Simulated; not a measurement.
# Ca2Ti2O6, r2SCAN: a self-consistent calculation at fixed positions

Program: an electronic-structure code (development build), plane waves with its own PAW datasets. The cell matches entry 1567490 of the Crystallography Open Database, at 0.996 times its volume per atom.

## Input

Lengths are in Å, energies in eV and positions fractional. Keys for the starting density, mixing and convergence are left out.

```yaml
crystal:
  lattice:
    - [3.89186791, 3.89186791, 0.0]
    - [3.89186791, -3.89186791, 0.0]
    - [0.0, 0.0, 3.89186791]
  atoms:
    - { symbol: Ca, position: [0.0, 0.0, 0.0] }
    - { symbol: Ca, position: [0.5, 0.5, 0.0] }
    - { symbol: Ti, position: [0.0, 0.5, 0.5] }
    - { symbol: Ti, position: [0.5, 0.0, 0.5] }
    - { symbol: O, position: [0.25, 0.75, 0.5] }
    - { symbol: O, position: [0.75, 0.25, 0.5] }
    - { symbol: O, position: [0.25, 0.25, 0.5] }
    - { symbol: O, position: [0.75, 0.75, 0.5] }
    - { symbol: O, position: [0.0, 0.5, 0.0] }
    - { symbol: O, position: [0.5, 0.0, 0.0] }
kpoints:
  mp_grid: { grid: [3, 3, 5], shift: [0.5, 0.5, 0.0] }
magnetization:
  spin_polarized: true
scf:
  occupations: { method: fermi_dirac, width: 0.0195 }
hamiltonian:
  pseudopotentials: { kind: paw }
  xc: r2scan
basis:
  ecutwfc: 500
```

## Result

- Free energy: -12081.7677 eV per cell, -1208.1768 eV per atom (its zero depends on the PAW datasets)
- Energy extrapolated to zero smearing: -12081.7677 eV per cell
- Valence electrons: 80
- k-points at the start of the run: 9
- Spin: collinear, with every site's spin moment under 0.01 μB

Electrons near each atom are the smooth valence density's integral over a sphere (radii in Å: Ca 1.40, Ti 1.40, O 0.95). The spheres may overlap, only waves up to 11 Å⁻¹ are summed, and the values aren't ionic charges.

| Atom | Electrons |
|---|---|
| Ca 1 | 8.30 |
| Ca 2 | 8.30 |
| Ti 3 | 12.06 |
| Ti 4 | 12.06 |
| O 5 | 5.77 |
| O 6 | 5.77 |
| O 7 | 5.77 |
| O 8 | 5.77 |
| O 9 | 5.77 |
| O 10 | 5.77 |

Long-wave Fourier components of the smooth valence density, as its integral over the cell times exp(-iG·r), in electrons:

| h k l | d, Å | Re | Im |
|---|---|---|---|
| 1 -1 0 | 3.892 | -13.9 | 0.00 |
| 0 0 1 | 3.892 | -13.9 | 0.00 |
| 1 1 0 | 3.892 | -13.9 | 0.00 |
| 0 2 0 | 2.752 | 15.0 | 0.00 |
| 1 1 1 | 2.752 | 15.0 | 0.00 |
| 1 1 -1 | 2.752 | 15.0 | 0.00 |
| 1 -1 1 | 2.752 | 15.0 | 0.00 |
| 1 -1 -1 | 2.752 | 15.0 | 0.00 |
| 2 0 0 | 2.752 | 15.0 | 0.00 |
| 0 2 1 | 2.247 | 18.7 | 0.00 |
| 0 2 -1 | 2.247 | 18.7 | 0.00 |
| 2 0 1 | 2.247 | 18.7 | 0.00 |
| 2 0 -1 | 2.247 | 18.7 | 0.00 |
| 2 -2 0 | 1.946 | 33.6 | 0.00 |

This state isn't known to be the ground state.
